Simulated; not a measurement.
# B2Ru3, PBE: a self-consistent calculation at fixed positions

Program: an electronic-structure code (development build), plane waves with its own PAW datasets. The cell is a crystal's, with a point defect. It was generated, and needn't be a real material.

## Input

Lengths are in Å, energies in eV and positions fractional. Keys for the starting density, mixing and convergence are left out.

```yaml
crystal:
  lattice:
    - [5.461252, 0.045618, 0.007434]
    - [-2.69112, 4.883766, -0.028964]
    - [0.004107, -0.016105, 3.101879]
  atoms:
    - { symbol: B, position: [0.329154, 0.670837, 0.012048] }
    - { symbol: B, position: [0.688161, 0.335982, 0.995075] }
    - { symbol: Ru, position: [0.511807, 0.984035, 0.469674] }
    - { symbol: Ru, position: [0.515738, 0.522263, 0.500293] }
    - { symbol: Ru, position: [0.989079, 0.491306, 0.479284] }
kpoints:
  mp_grid: { grid: [4, 4, 6], shift: [0.5, 0.0, 0.0] }
magnetization:
  spin_polarized: false
scf:
  occupations: { method: fermi_dirac }
  lower_state_search: "off"
hamiltonian:
  pseudopotentials: { kind: paw }
  xc: pbe
basis:
  ecutwfc: 420
```

## Result

- Free energy: -17944.6941 eV per cell, -3588.9388 eV per atom (its zero depends on the PAW datasets)
- Energy extrapolated to zero smearing: -17944.5669 eV per cell
- Valence electrons: 54
- k-points at the start of the run: 48
- Spin: not polarised

Electrons near each atom are the smooth valence density's integral over a sphere (radii in Å: B 1.15, Ru 1.40). The spheres may overlap, only waves up to 11 Å⁻¹ are summed, and the values aren't ionic charges.

| Atom | Electrons |
|---|---|
| B 1 | 3.03 |
| B 2 | 2.97 |
| Ru 3 | 15.16 |
| Ru 4 | 15.17 |
| Ru 5 | 15.28 |

Long-wave Fourier components of the smooth valence density, as its integral over the cell times exp(-iG·r), in electrons:

| h k l | d, Å | Re | Im |
|---|---|---|---|
| 0 1 0 | 4.906 | -15.1 | 2.47 |
| 1 0 0 | 4.805 | -14.6 | 3.21 |
| 1 -1 0 | 4.739 | -15.1 | 2.66 |
| 0 0 1 | 3.102 | -26.4 | -3.25 |
| 1 1 0 | 2.826 | -6.82 | -3.79 |
| 1 -2 0 | 2.786 | -6.11 | 0.45 |
| 2 -1 0 | 2.730 | -6.71 | -2.67 |
| 0 1 -1 | 2.634 | 7.21 | -1.08 |
| 0 1 1 | 2.610 | 7.58 | -2.00 |
| 1 0 -1 | 2.609 | 7.25 | -2.51 |
| 1 -1 1 | 2.604 | 7.19 | 1.08 |
| 1 0 1 | 2.603 | 7.41 | -1.46 |
| 1 -1 -1 | 2.586 | 6.43 | -4.30 |
| 0 2 0 | 2.453 | 21.8 | 0.35 |

This state isn't known to be the ground state.
